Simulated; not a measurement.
# Ba2AlF5, r2SCAN: a self-consistent calculation at fixed positions

Program: an electronic-structure code (development build), plane waves with its own PAW datasets. The cell is a slab in vacuum. It was generated, and needn't be a real material.

## Input

Lengths are in Å, energies in eV and positions fractional. Keys for the starting density, mixing and convergence are left out.

```yaml
crystal:
  lattice:
    - [5.936468, 0.0, 0.0]
    - [0.123307, -5.891713, 0.0]
    - [0.0, 0.0, 19.0557264]
  atoms:
    - { symbol: Ba, position: [0.520495, 0.007145, 0.55393986] }
    - { symbol: Ba, position: [0.974538, 0.524073, 0.54769407] }
    - { symbol: Al, position: [0.009261, 0.029222, 0.44606014] }
    - { symbol: F, position: [0.013051, 0.025014, 0.53357274] }
    - { symbol: F, position: [0.206058, 0.231519, 0.45995435] }
    - { symbol: F, position: [0.221286, 0.742188, 0.45754757] }
    - { symbol: F, position: [0.791911, 0.757484, 0.44768921] }
    - { symbol: F, position: [0.781819, 0.204368, 0.4597527] }
kpoints:
  mp_grid: { grid: [3, 3, 1], shift: [0.5, 0.0, 0.0] }
magnetization:
  spin_polarized: false
scf:
  occupations: { method: fermi_dirac }
  lower_state_search: "off"
hamiltonian:
  pseudopotentials: { kind: paw }
  xc: r2scan
efield:
  axis: 3
  dipole_correction: true
basis:
  ecutwfc: 500
```

## Result

- Free energy: -16527.0957 eV per cell, -2065.8870 eV per atom (its zero depends on the PAW datasets)
- Energy extrapolated to zero smearing: -16527.0396 eV per cell
- Valence electrons: 58
- k-points at the start of the run: 5
- Spin: not polarised

Electrons near each atom are the smooth valence density's integral over a sphere (radii in Å: Ba 1.40, Al 1.40, F 0.96). The spheres may overlap, only waves up to 11 Å⁻¹ are summed, and the values aren't ionic charges.

| Atom | Electrons |
|---|---|
| Ba 1 | 7.28 |
| Ba 2 | 7.32 |
| Al 3 | 4.51 |
| F 4 | 6.85 |
| F 5 | 6.81 |
| F 6 | 6.70 |
| F 7 | 6.71 |
| F 8 | 6.82 |

Long-wave Fourier components of the smooth valence density, as its integral over the cell times exp(-iG·r), in electrons:

| h k l | d, Å | Re | Im |
|---|---|---|---|
| 0 0 1 | 19.056 | -54.6 | -1.05 |
| 0 0 2 | 9.528 | 45.5 | 2.85 |
| 0 0 3 | 6.352 | -33.1 | -5.30 |
| 1 0 0 | 5.935 | 14.0 | 1.38 |
| 0 1 0 | 5.892 | 10.5 | -0.13 |
| 1 0 1 | 5.667 | -13.8 | -2.29 |
| 1 0 -1 | 5.667 | -13.5 | 0.03 |
| 0 1 1 | 5.629 | -9.44 | 0.67 |
| 0 1 -1 | 5.629 | -10.7 | -0.01 |
| 1 0 2 | 5.038 | 12.6 | 2.30 |
| 1 0 -2 | 5.038 | 12.1 | -1.39 |
| 0 1 2 | 5.011 | 7.76 | -1.68 |
| 0 1 -2 | 5.011 | 9.99 | -0.06 |
| 0 0 4 | 4.764 | 19.8 | 7.73 |

This state isn't known to be the ground state.
